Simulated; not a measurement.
# MnAsO4, PBE: a self-consistent calculation at fixed positions

Program: an electronic-structure code (development build), plane waves with its own PAW datasets. The cell is a known structure type with other elements put in, at an estimated volume. It was generated, and needn't be a real material.

## Input

Lengths are in Å, energies in eV and positions fractional. Keys for the starting density, mixing and convergence are left out.

```yaml
crystal:
  lattice:
    - [-2.459262, 2.459262, 3.332551]
    - [2.459262, -2.459262, 3.332551]
    - [2.459262, 2.459262, -3.332551]
  atoms:
    - { symbol: Mn, position: [0.0, 0.0, 0.0] }
    - { symbol: As, position: [0.25, 0.75, 0.5] }
    - { symbol: O, position: [0.389, 0.35, 0.503] }
    - { symbol: O, position: [0.65, 0.153, 0.039] }
    - { symbol: O, position: [0.847, 0.886, 0.497] }
    - { symbol: O, position: [0.114, 0.611, 0.961] }
kpoints:
  mp_grid: { grid: [5, 5, 5], shift: [0.5, 0.5, 0.5] }
magnetization:
  spin_polarized: true
  magnetic_field: -99.03
scf:
  occupations: { method: fermi_dirac }
hamiltonian:
  pseudopotentials: { kind: paw }
  xc: pbe
basis:
  ecutwfc: 420
```

## Result

- Free energy: -11018.4617 eV per cell, -1836.4103 eV per atom (its zero depends on the PAW datasets)
- Energy extrapolated to zero smearing: -11018.3953 eV per cell
- Valence electrons: 54
- k-points at the start of the run: 21
- Spin: collinear
- Total spin moment of the cell: about -2.2 μB

Electrons near each atom are the smooth valence density's integral over a sphere (radii in Å: Mn 1.40, As 1.40, O 0.95). The spheres may overlap, only waves up to 11 Å⁻¹ are summed, and the values aren't ionic charges. The spin moments are the program's own, from other spheres that don't overlap.

| Atom | Electrons | Spin moment, μB |
|---|---|---|
| Mn 1 | 14.95 | -2.48 |
| As 2 | 13.90 | 0.03 |
| O 3 | 5.47 | 0.16 |
| O 4 | 5.47 | 0.16 |
| O 5 | 5.47 | 0.16 |
| O 6 | 5.47 | 0.16 |

Long-wave Fourier components of the smooth valence density, as its integral over the cell times exp(-iG·r), in electrons:

| h k l | d, Å | Re | Im |
|---|---|---|---|
| 0 1 0 | 3.958 | 11.5 | 9.62 |
| 0 1 -1 | 3.958 | 11.5 | -9.62 |
| 1 0 0 | 3.958 | 11.5 | -9.62 |
| 1 0 -1 | 3.958 | 11.5 | 9.62 |
| 0 0 1 | 3.478 | 0.09 | 0.00 |
| 1 -1 0 | 3.478 | 0.09 | 0.00 |
| 1 1 -1 | 3.333 | 2.02 | 0.00 |
| 1 -1 1 | 2.459 | 2.94 | 0.00 |
| 1 -1 -1 | 2.459 | 2.94 | 0.00 |
| 0 2 -1 | 2.406 | 17.3 | -14.4 |
| 1 1 0 | 2.406 | 17.3 | 14.4 |
| 1 1 -2 | 2.406 | 17.3 | 14.4 |
| 2 0 -1 | 2.406 | 17.3 | -14.4 |
| 0 1 1 | 2.089 | 5.76 | -8.54 |

This state isn't known to be the ground state.
